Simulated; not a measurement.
# Bi3AuHf2, r2SCAN: a self-consistent calculation at fixed positions

Program: an electronic-structure code (development build), plane waves with its own PAW datasets. The cell is a known structure type with other elements put in, at an estimated volume. It was generated, and needn't be a real material.

## Input

Lengths are in Å, energies in eV and positions fractional. Keys for the starting density, mixing and convergence are left out.

```yaml
crystal:
  lattice:
    - [4.049281, 0.0, 0.0]
    - [0.0, 4.049281, 0.0]
    - [0.0, 0.0, 8.87453]
  atoms:
    - { symbol: Bi, position: [0.5, 0.5, 0.0] }
    - { symbol: Au, position: [0.0, 0.0, 0.0] }
    - { symbol: Hf, position: [0.0, 0.5, 0.734] }
    - { symbol: Hf, position: [0.5, 0.0, 0.266] }
    - { symbol: Bi, position: [0.0, 0.5, 0.382] }
    - { symbol: Bi, position: [0.5, 0.0, 0.618] }
kpoints:
  mp_grid: { grid: [5, 5, 2], shift: [0.0, 0.0, 0.0] }
magnetization:
  spin_polarized: false
scf:
  occupations: { method: methfessel_paxton, width: 0.0161 }
  lower_state_search: "off"
hamiltonian:
  pseudopotentials: { kind: paw }
  xc: r2scan
basis:
  ecutwfc: 500
```

## Result

- Free energy: -81863.8167 eV per cell, -13643.9695 eV per atom (its zero depends on the PAW datasets)
- Energy extrapolated to zero smearing: -81863.8167 eV per cell
- Valence electrons: 116
- k-points at the start of the run: 12
- Spin: not polarised

Electrons near each atom are the smooth valence density's integral over a sphere (radii in Å: Bi 1.40, Au 1.40, Hf 1.40). The spheres may overlap, only waves up to 11 Å⁻¹ are summed, and the values aren't ionic charges.

| Atom | Electrons |
|---|---|
| Bi 1 | 13.03 |
| Au 2 | 17.97 |
| Hf 3 | 23.81 |
| Hf 4 | 23.81 |
| Bi 5 | 13.03 |
| Bi 6 | 13.03 |

Long-wave Fourier components of the smooth valence density, as its integral over the cell times exp(-iG·r), in electrons:

| h k l | d, Å | Re | Im |
|---|---|---|---|
| 0 0 1 | 8.874 | 6.38 | 0.00 |
| 0 0 2 | 4.437 | -13.5 | 0.00 |
| 0 1 0 | 4.049 | 4.12 | 0.00 |
| 1 0 0 | 4.049 | 4.12 | 0.00 |
| 0 1 1 | 3.684 | 4.08 | -25.7 |
| 0 1 -1 | 3.684 | 4.08 | 25.7 |
| 1 0 1 | 3.684 | 4.08 | 25.7 |
| 1 0 -1 | 3.684 | 4.08 | -25.7 |
| 0 1 2 | 2.991 | 3.83 | -8.81 |
| 0 1 -2 | 2.991 | 3.83 | 8.81 |
| 1 0 2 | 2.991 | 3.83 | 8.81 |
| 1 0 -2 | 2.991 | 3.83 | -8.81 |
| 0 0 3 | 2.958 | 39.1 | 0.00 |
| 1 1 0 | 2.863 | -29.7 | 0.00 |

This state isn't known to be the ground state.
